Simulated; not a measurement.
# LaBi, PBE: a self-consistent calculation at fixed positions

Program: an electronic-structure code (development build), plane waves with its own PAW datasets. The cell matches entry 9008657 of the Crystallography Open Database, at 0.973 times its volume per atom.

## Input

Lengths are in Å, energies in eV and positions fractional. Keys for the starting density, mixing and convergence are left out.

```yaml
crystal:
  lattice:
    - [0.0, 3.252323, 3.252323]
    - [3.252323, 0.0, 3.252323]
    - [3.252323, 3.252323, 0.0]
  atoms:
    - { symbol: La, position: [0.0, 0.0, 0.0] }
    - { symbol: Bi, position: [0.5, 0.5, 0.5] }
kpoints:
  mp_grid: { grid: [5, 5, 5], shift: [0.0, 0.0, 0.0] }
magnetization:
  spin_polarized: false
scf:
  occupations: { method: fermi_dirac, width: 0.0256 }
  lower_state_search: "off"
hamiltonian:
  pseudopotentials: { kind: paw }
  xc: pbe
basis:
  ecutwfc: 420
```

## Result

- Free energy: -18648.6983 eV per cell, -9324.3492 eV per atom (its zero depends on the PAW datasets)
- Energy extrapolated to zero smearing: -18648.6967 eV per cell
- Valence electrons: 26
- k-points at the start of the run: 10
- Spin: not polarised

Electrons near each atom are the smooth valence density's integral over a sphere (radii in Å: La 1.40, Bi 1.40). The spheres may overlap, only waves up to 11 Å⁻¹ are summed, and the values aren't ionic charges.

| Atom | Electrons |
|---|---|
| La 1 | 8.20 |
| Bi 2 | 13.08 |

Long-wave Fourier components of the smooth valence density, as its integral over the cell times exp(-iG·r), in electrons:

| h k l | d, Å | Re | Im |
|---|---|---|---|
| 0 0 1 | 3.756 | -4.33 | 0.00 |
| 0 1 0 | 3.756 | -4.33 | 0.00 |
| 1 0 0 | 3.756 | -4.33 | 0.00 |
| 1 1 1 | 3.756 | -4.33 | 0.00 |
| 0 1 1 | 3.252 | 13.1 | 0.00 |
| 1 0 1 | 3.252 | 13.1 | 0.00 |
| 1 1 0 | 3.252 | 13.1 | 0.00 |
| 0 1 -1 | 2.300 | 7.76 | 0.00 |
| 1 0 -1 | 2.300 | 7.76 | 0.00 |
| 1 1 2 | 2.300 | 7.76 | 0.00 |
| 1 -1 0 | 2.300 | 7.76 | 0.00 |
| 1 2 1 | 2.300 | 7.76 | 0.00 |
| 2 1 1 | 2.300 | 7.76 | 0.00 |
| 1 1 -1 | 1.961 | -2.76 | 0.00 |

This state isn't known to be the ground state.
